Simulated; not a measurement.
# O8B4S2La2, PBEsol: a self-consistent calculation at fixed positions

Program: an electronic-structure code (development build), plane waves with its own PAW datasets. The cell is a known structure type with other elements put in, at an estimated volume, with no exact symmetry. It was generated, and needn't be a real material.

## Input

Lengths are in Å, energies in eV and positions fractional. Keys for the starting density, mixing and convergence are left out.

```yaml
crystal:
  lattice:
    - [4.29801836, 0.06605388, 0.0066836]
    - [2.16265165, 6.39867301, -0.00987101]
    - [0.1413287, 1.14783324, 8.20629646]
  atoms:
    - { symbol: O, position: [0.53962, 0.637131, 0.189303] }
    - { symbol: O, position: [0.506853, 0.362821, 0.814102] }
    - { symbol: B, position: [0.440015, 0.428219, 0.162828] }
    - { symbol: B, position: [0.492296, 0.591184, 0.797245] }
    - { symbol: O, position: [0.65262, 0.225863, 0.213484] }
    - { symbol: O, position: [0.3638, 0.777925, 0.80074] }
    - { symbol: B, position: [0.848893, 0.641344, 0.154393] }
    - { symbol: B, position: [0.171993, 0.359089, 0.853051] }
    - { symbol: O, position: [0.113838, 0.464094, 0.167926] }
    - { symbol: O, position: [0.875747, 0.539931, 0.804064] }
    - { symbol: O, position: [0.835999, 0.872238, 0.086332] }
    - { symbol: O, position: [0.16947, 0.157479, 0.922989] }
    - { symbol: S, position: [0.86553, 0.806537, 0.460125] }
    - { symbol: S, position: [0.108443, 0.190474, 0.538901] }
    - { symbol: La, position: [0.22059, 0.023625, 0.230513] }
    - { symbol: La, position: [0.782009, 0.986293, 0.75571] }
kpoints:
  mp_grid: { grid: [5, 3, 3], shift: [0.0, 0.0, 0.5] }
magnetization:
  spin_polarized: false
scf:
  occupations: { method: fermi_dirac }
  lower_state_search: "off"
hamiltonian:
  pseudopotentials: { kind: paw }
  xc: pbesol
basis:
  ecutwfc: 420
```

## Result

- Free energy: -19203.7065 eV per cell, -1200.2317 eV per atom (its zero depends on the PAW datasets)
- Energy extrapolated to zero smearing: -19203.5924 eV per cell
- Valence electrons: 94
- k-points at the start of the run: 23
- Spin: not polarised

Electrons near each atom are the smooth valence density's integral over a sphere (radii in Å: O 0.95, B 1.15, S 1.32, La 1.40). The spheres may overlap, only waves up to 11 Å⁻¹ are summed, and the values aren't ionic charges.

| Atom | Electrons |
|---|---|
| O 1 | 5.88 |
| O 2 | 5.85 |
| B 3 | 4.63 |
| B 4 | 5.10 |
| O 5 | 5.81 |
| O 6 | 6.00 |
| B 7 | 4.88 |
| B 8 | 4.52 |
| O 9 | 6.08 |
| O 10 | 5.84 |
| O 11 | 5.65 |
| O 12 | 5.77 |
| S 13 | 5.07 |
| S 14 | 5.11 |
| La 15 | 8.13 |
| La 16 | 8.13 |

Long-wave Fourier components of the smooth valence density, as its integral over the cell times exp(-iG·r), in electrons:

| h k l | d, Å | Re | Im |
|---|---|---|---|
| 0 0 1 | 8.208 | 18.6 | 0.16 |
| 0 1 0 | 6.305 | 3.88 | -0.80 |
| 0 1 1 | 5.366 | -5.50 | -1.56 |
| 0 1 -1 | 4.701 | -5.37 | 0.04 |
| 0 0 2 | 4.104 | -25.8 | -2.03 |
| 1 1 0 | 4.086 | -2.74 | -0.83 |
| 1 0 0 | 4.049 | 2.65 | 1.67 |
| 1 1 1 | 3.751 | -0.28 | 0.94 |
| 0 1 2 | 3.676 | 9.78 | -1.06 |
| 1 0 -1 | 3.670 | -1.96 | -0.92 |
| 1 0 1 | 3.594 | -3.61 | -2.19 |
| 1 1 -1 | 3.571 | -2.18 | -0.74 |
| 0 1 -2 | 3.244 | 3.80 | -0.75 |
| 0 2 0 | 3.153 | 0.82 | -0.41 |

This state isn't known to be the ground state.
